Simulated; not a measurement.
# K4Cd3Br, PBE: a self-consistent calculation at fixed positions

Program: an electronic-structure code (development build), plane waves with its own PAW datasets. The cell is a known structure type with other elements put in, then strained and with its atoms displaced. It was generated, and needn't be a real material.

## Input

Lengths are in Å, energies in eV and positions fractional. Keys for the starting density, mixing and convergence are left out.

```yaml
crystal:
  lattice:
    - [6.522847, 0.062299, 0.013624]
    - [0.062299, 6.590921, 0.019761]
    - [0.013624, 0.019761, 6.444211]
  atoms:
    - { symbol: K, position: [0.919972, 0.004209, 0.995065] }
    - { symbol: K, position: [0.538414, 0.45775, 0.946159] }
    - { symbol: K, position: [0.545213, 0.031078, 0.531029] }
    - { symbol: K, position: [0.044547, 0.488295, 0.486868] }
    - { symbol: Cd, position: [0.998414, 0.521215, 0.943248] }
    - { symbol: Cd, position: [0.955452, 0.001802, 0.50942] }
    - { symbol: Cd, position: [0.468305, 0.054107, 0.021677] }
    - { symbol: Br, position: [0.488693, 0.487463, 0.516417] }
kpoints:
  mp_grid: { grid: [3, 3, 3], shift: [0.0, 0.5, 0.5] }
magnetization:
  spin_polarized: false
scf:
  occupations: { method: fermi_dirac }
  lower_state_search: "off"
hamiltonian:
  pseudopotentials: { kind: paw }
  xc: pbe
basis:
  ecutwfc: 420
```

## Result

- Free energy: -33697.4664 eV per cell, -4212.1833 eV per atom (its zero depends on the PAW datasets)
- Energy extrapolated to zero smearing: -33697.3978 eV per cell
- Valence electrons: 103
- k-points at the start of the run: 14
- Spin: not polarised

Electrons near each atom are the smooth valence density's integral over a sphere (radii in Å: K 1.40, Cd 1.40, Br 1.40). The spheres may overlap, only waves up to 11 Å⁻¹ are summed, and the values aren't ionic charges.

| Atom | Electrons |
|---|---|
| K 1 | 7.92 |
| K 2 | 7.95 |
| K 3 | 7.93 |
| K 4 | 7.90 |
| Cd 5 | 18.72 |
| Cd 6 | 18.74 |
| Cd 7 | 18.74 |
| Br 8 | 6.14 |

Long-wave Fourier components of the smooth valence density, as its integral over the cell times exp(-iG·r), in electrons:

| h k l | d, Å | Re | Im |
|---|---|---|---|
| 0 1 0 | 6.590 | 11.6 | -8.61 |
| 1 0 0 | 6.522 | 11.3 | 6.73 |
| 0 0 1 | 6.444 | 10.8 | 9.20 |
| 1 1 0 | 4.680 | -11.9 | 17.4 |
| 0 1 1 | 4.621 | -11.5 | -10.5 |
| 0 1 -1 | 4.594 | -10.1 | 4.60 |
| 1 0 1 | 4.593 | -13.9 | 2.12 |
| 1 -1 0 | 4.592 | -11.1 | -3.11 |
| 1 0 -1 | 4.574 | -10.1 | -7.33 |
| 1 1 1 | 3.800 | -27.4 | -2.21 |
| 1 1 -1 | 3.774 | -24.9 | -1.48 |
| 1 -1 -1 | 3.742 | -24.8 | -15.5 |
| 1 -1 1 | 3.737 | -24.0 | -17.5 |
| 0 2 0 | 3.295 | 63.0 | -11.4 |

This state isn't known to be the ground state.
